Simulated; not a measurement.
# CmPd3, PBE: a self-consistent calculation at fixed positions

Program: an electronic-structure code (development build), plane waves with its own PAW datasets. The cell is a crystal's, with a point defect. It was generated, and needn't be a real material.

## Input

Lengths are in Å, energies in eV and positions fractional. Keys for the starting density, mixing and convergence are left out.

```yaml
crystal:
  lattice:
    - [4.186658, -0.00774, 0.006594]
    - [-0.00774, 4.186133, -0.001023]
    - [0.006594, -0.001023, 4.186523]
  atoms:
    - { symbol: Cm, position: [0.001687, 0.51936, 0.493349] }
    - { symbol: Pd, position: [0.491354, 0.995174, 0.498021] }
    - { symbol: Pd, position: [0.504922, 0.503523, 0.003048] }
    - { symbol: Pd, position: [0.010109, 0.0028, 0.996548] }
kpoints:
  mp_grid: { grid: [4, 4, 4], shift: [0.5, 0.0, 0.0] }
magnetization:
  spin_polarized: false
scf:
  occupations: { method: fermi_dirac }
  lower_state_search: "off"
hamiltonian:
  pseudopotentials: { kind: paw }
  xc: pbe
basis:
  ecutwfc: 420
```

## Result

- Free energy: -37111.0732 eV per cell, -9277.7683 eV per atom (its zero depends on the PAW datasets)
- Energy extrapolated to zero smearing: -37110.6773 eV per cell
- Valence electrons: 72
- k-points at the start of the run: 32
- Spin: not polarised

Electrons near each atom are the smooth valence density's integral over a sphere (radii in Å: Cm 1.40, Pd 1.40). The spheres may overlap, only waves up to 11 Å⁻¹ are summed, and the values aren't ionic charges.

| Atom | Electrons |
|---|---|
| Cm 1 | 15.56 |
| Pd 2 | 17.26 |
| Pd 3 | 17.25 |
| Pd 4 | 17.25 |

Long-wave Fourier components of the smooth valence density, as its integral over the cell times exp(-iG·r), in electrons:

| h k l | d, Å | Re | Im |
|---|---|---|---|
| 1 0 0 | 4.187 | -1.67 | -1.38 |
| 0 0 1 | 4.186 | 1.67 | -0.67 |
| 0 1 0 | 4.186 | 1.75 | 2.04 |
| 1 -1 0 | 2.966 | 2.11 | -1.96 |
| 1 0 1 | 2.965 | 2.04 | 0.58 |
| 0 1 -1 | 2.961 | -2.19 | -2.18 |
| 0 1 1 | 2.959 | -2.07 | -0.73 |
| 1 0 -1 | 2.956 | 2.02 | 0.14 |
| 1 1 0 | 2.955 | 2.14 | -1.27 |
| 1 -1 1 | 2.423 | 35.8 | 0.97 |
| 1 -1 -1 | 2.417 | 35.7 | 0.08 |
| 1 1 1 | 2.416 | 35.6 | -0.98 |
| 1 1 -1 | 2.412 | 35.5 | -1.87 |
| 2 0 0 | 2.093 | 29.5 | -0.76 |

This state isn't known to be the ground state.
